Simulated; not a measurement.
# RhGa2Li, PBE: a self-consistent calculation at fixed positions

Program: an electronic-structure code (development build), plane waves with its own PAW datasets. The cell is disordered. It was generated, and needn't be a real material.

## Input

Lengths are in Å, energies in eV and positions fractional. Keys for the starting density, mixing and convergence are left out.

```yaml
crystal:
  lattice:
    - [4.055016, 0.206321, -0.089179]
    - [0.455728, 3.221073, -0.24084]
    - [-0.055445, -0.464271, 4.813974]
  atoms:
    - { symbol: Rh, position: [0.95661, 0.43238, 0.036812] }
    - { symbol: Ga, position: [0.876898, 0.136508, 0.482035] }
    - { symbol: Ga, position: [0.425557, 0.724952, 0.329024] }
    - { symbol: Li, position: [0.511904, 0.980926, 0.832381] }
kpoints:
  mp_grid: { grid: [5, 6, 4], shift: [0.5, 0.5, 0.5] }
magnetization:
  spin_polarized: false
scf:
  occupations: { method: fermi_dirac }
  lower_state_search: "off"
hamiltonian:
  pseudopotentials: { kind: paw }
  xc: pbe
basis:
  ecutwfc: 420
```

## Result

- Free energy: -14174.1881 eV per cell, -3543.5470 eV per atom (its zero depends on the PAW datasets)
- Energy extrapolated to zero smearing: -14174.1641 eV per cell
- Valence electrons: 46
- k-points at the start of the run: 60
- Spin: not polarised

Electrons near each atom are the smooth valence density's integral over a sphere (radii in Å: Rh 1.40, Ga 1.40, Li 1.40). The spheres may overlap, only waves up to 11 Å⁻¹ are summed, and the values aren't ionic charges.

| Atom | Electrons |
|---|---|
| Rh 1 | 16.24 |
| Ga 2 | 12.23 |
| Ga 3 | 12.26 |
| Li 4 | 3.09 |

Long-wave Fourier components of the smooth valence density, as its integral over the cell times exp(-iG·r), in electrons:

| h k l | d, Å | Re | Im |
|---|---|---|---|
| 0 0 1 | 4.766 | -1.32 | -12.0 |
| 1 0 0 | 3.986 | 8.49 | 6.26 |
| 0 1 0 | 3.158 | -3.61 | -2.23 |
| 1 0 -1 | 3.067 | 9.05 | -3.82 |
| 1 0 1 | 3.049 | 4.29 | 0.93 |
| 0 1 -1 | 2.860 | -19.1 | -5.86 |
| 1 1 0 | 2.738 | 4.28 | -14.1 |
| 1 1 -1 | 2.542 | -10.8 | 3.11 |
| 0 1 1 | 2.452 | -6.34 | 2.68 |
| 0 0 2 | 2.383 | 10.1 | 5.91 |
| 1 -1 0 | 2.276 | -12.3 | 16.4 |
| 1 1 1 | 2.236 | -22.7 | -6.05 |
| 1 -1 1 | 2.153 | 0.60 | -6.95 |
| 0 1 -2 | 2.075 | 4.88 | -16.0 |

This state isn't known to be the ground state.
